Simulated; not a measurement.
# C8Sc6Ir2, revPBE: a self-consistent calculation at fixed positions

Program: an electronic-structure code (development build), plane waves with its own PAW datasets. The cell is strained, with displaced atoms. It was generated, and needn't be a real material.

## Input

Lengths are in Å, energies in eV and positions fractional. Keys for the starting density, mixing and convergence are left out.

```yaml
crystal:
  lattice:
    - [5.351143, -0.192102, -0.228915]
    - [2.885544, -6.318421, -0.074504]
    - [1.637213, -0.015602, -5.614771]
  atoms:
    - { symbol: C, position: [0.310559, 0.251427, 0.913046] }
    - { symbol: C, position: [0.468521, 0.271977, 0.079755] }
    - { symbol: C, position: [0.705233, 0.743166, 0.081743] }
    - { symbol: C, position: [0.526189, 0.750736, 0.918565] }
    - { symbol: C, position: [0.05712, 0.739707, 0.41365] }
    - { symbol: C, position: [0.207348, 0.729618, 0.565717] }
    - { symbol: C, position: [0.949112, 0.265058, 0.557139] }
    - { symbol: C, position: [0.780407, 0.248964, 0.445603] }
    - { symbol: Sc, position: [0.18607, 0.617239, 0.011422] }
    - { symbol: Sc, position: [0.798369, 0.391552, 0.999966] }
    - { symbol: Sc, position: [0.317668, 0.390345, 0.502935] }
    - { symbol: Sc, position: [0.686189, 0.619543, 0.49805] }
    - { symbol: Sc, position: [0.746214, 0.001647, 0.762131] }
    - { symbol: Sc, position: [0.27191, 0.998321, 0.240702] }
    - { symbol: Ir, position: [0.30505, 0.003057, 0.72902] }
    - { symbol: Ir, position: [0.727684, 0.991313, 0.274585] }
kpoints:
  mp_grid: { grid: [4, 3, 3], shift: [0.5, 0.5, 0.5] }
magnetization:
  spin_polarized: false
scf:
  occupations: { method: fermi_dirac }
  lower_state_search: "off"
hamiltonian:
  pseudopotentials: { kind: paw }
  xc: revpbe
basis:
  ecutwfc: 420
```

## Result

- Free energy: -38742.5170 eV per cell, -2421.4073 eV per atom (its zero depends on the PAW datasets)
- Energy extrapolated to zero smearing: -38742.4427 eV per cell
- Valence electrons: 132
- k-points at the start of the run: 18
- Spin: not polarised

Electrons near each atom are the smooth valence density's integral over a sphere (radii in Å: C 1.06, Sc 1.40, Ir 1.40). The spheres may overlap, only waves up to 11 Å⁻¹ are summed, and the values aren't ionic charges.

| Atom | Electrons |
|---|---|
| C 1 | 4.05 |
| C 2 | 4.03 |
| C 3 | 4.06 |
| C 4 | 4.10 |
| C 5 | 4.30 |
| C 6 | 4.24 |
| C 7 | 4.28 |
| C 8 | 4.34 |
| Sc 9 | 9.94 |
| Sc 10 | 9.85 |
| Sc 11 | 10.06 |
| Sc 12 | 9.97 |
| Sc 13 | 10.16 |
| Sc 14 | 10.11 |
| Ir 15 | 16.32 |
| Ir 16 | 16.28 |

Long-wave Fourier components of the smooth valence density, as its integral over the cell times exp(-iG·r), in electrons:

| h k l | d, Å | Re | Im |
|---|---|---|---|
| 0 1 0 | 6.210 | 18.5 | 1.38 |
| 0 0 1 | 5.539 | -3.50 | -0.78 |
| 1 1 0 | 4.810 | -6.91 | 1.94 |
| 1 0 0 | 4.577 | -9.67 | 1.00 |
| 1 1 1 | 4.326 | 11.6 | -2.08 |
| 1 0 1 | 4.190 | 11.3 | -2.46 |
| 0 1 -1 | 4.170 | -4.55 | -0.23 |
| 0 1 1 | 4.099 | -0.12 | 0.83 |
| 1 2 0 | 3.323 | -7.67 | -1.08 |
| 1 1 -1 | 3.191 | -10.5 | 1.05 |
| 1 2 1 | 3.135 | -7.46 | 0.23 |
| 0 2 0 | 3.105 | 18.0 | 0.54 |
| 1 0 -1 | 3.105 | -9.41 | 1.88 |
| 1 -1 0 | 3.099 | -5.88 | -0.12 |

This state isn't known to be the ground state.
